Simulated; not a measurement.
# GdPd2Al3, PBE: a self-consistent calculation at fixed positions

Program: an electronic-structure code (development build), plane waves with its own PAW datasets. The cell is strained, with displaced atoms. It was generated, and needn't be a real material.

## Input

Lengths are in Å, energies in eV and positions fractional. Keys for the starting density, mixing and convergence are left out.

```yaml
crystal:
  lattice:
    - [5.428098, 0.014548, 0.059902]
    - [-2.70145, 4.462094, -0.050489]
    - [0.046591, -0.018445, 4.340141]
  atoms:
    - { symbol: Gd, position: [0.998245, 0.00953, 0.989643] }
    - { symbol: Pd, position: [0.345687, 0.664774, 0.978624] }
    - { symbol: Pd, position: [0.692995, 0.337494, 0.976522] }
    - { symbol: Al, position: [0.503614, 0.027357, 0.485579] }
    - { symbol: Al, position: [0.529315, 0.541007, 0.491834] }
    - { symbol: Al, position: [0.020454, 0.505512, 0.48464] }
kpoints:
  mp_grid: { grid: [4, 4, 4], shift: [0.5, 0.0, 0.5] }
magnetization:
  spin_polarized: false
scf:
  occupations: { method: fermi_dirac }
  lower_state_search: "off"
hamiltonian:
  pseudopotentials: { kind: paw }
  xc: pbe
basis:
  ecutwfc: 420
```

## Result

- Free energy: -24888.0211 eV per cell, -4148.0035 eV per atom (its zero depends on the PAW datasets)
- Energy extrapolated to zero smearing: -24887.5781 eV per cell
- Valence electrons: 63
- k-points at the start of the run: 32
- Spin: not polarised

Electrons near each atom are the smooth valence density's integral over a sphere (radii in Å: Gd 1.40, Pd 1.40, Al 1.40). The spheres may overlap, only waves up to 11 Å⁻¹ are summed, and the values aren't ionic charges.

| Atom | Electrons |
|---|---|
| Gd 1 | 15.86 |
| Pd 2 | 17.47 |
| Pd 3 | 17.47 |
| Al 4 | 2.36 |
| Al 5 | 2.30 |
| Al 6 | 2.31 |

Long-wave Fourier components of the smooth valence density, as its integral over the cell times exp(-iG·r), in electrons:

| h k l | d, Å | Re | Im |
|---|---|---|---|
| 1 0 0 | 4.651 | -1.22 | 1.94 |
| 1 -1 0 | 4.627 | -3.03 | 2.79 |
| 0 1 0 | 4.469 | -2.90 | -0.54 |
| 0 0 1 | 4.339 | 38.0 | 4.63 |
| 1 -1 1 | 3.203 | -0.98 | 1.25 |
| 1 0 1 | 3.195 | 0.27 | 0.60 |
| 1 0 -1 | 3.151 | 0.91 | 2.21 |
| 1 -1 -1 | 3.129 | -0.79 | 3.19 |
| 0 1 -1 | 3.127 | -1.06 | 0.40 |
| 0 1 1 | 3.099 | -0.74 | -1.63 |
| 2 -1 0 | 2.713 | 29.9 | -4.08 |
| 1 1 0 | 2.618 | 29.4 | -3.08 |
| 1 -2 0 | 2.606 | 29.3 | -1.18 |
| 2 0 0 | 2.325 | -1.93 | 2.66 |

This state isn't known to be the ground state.
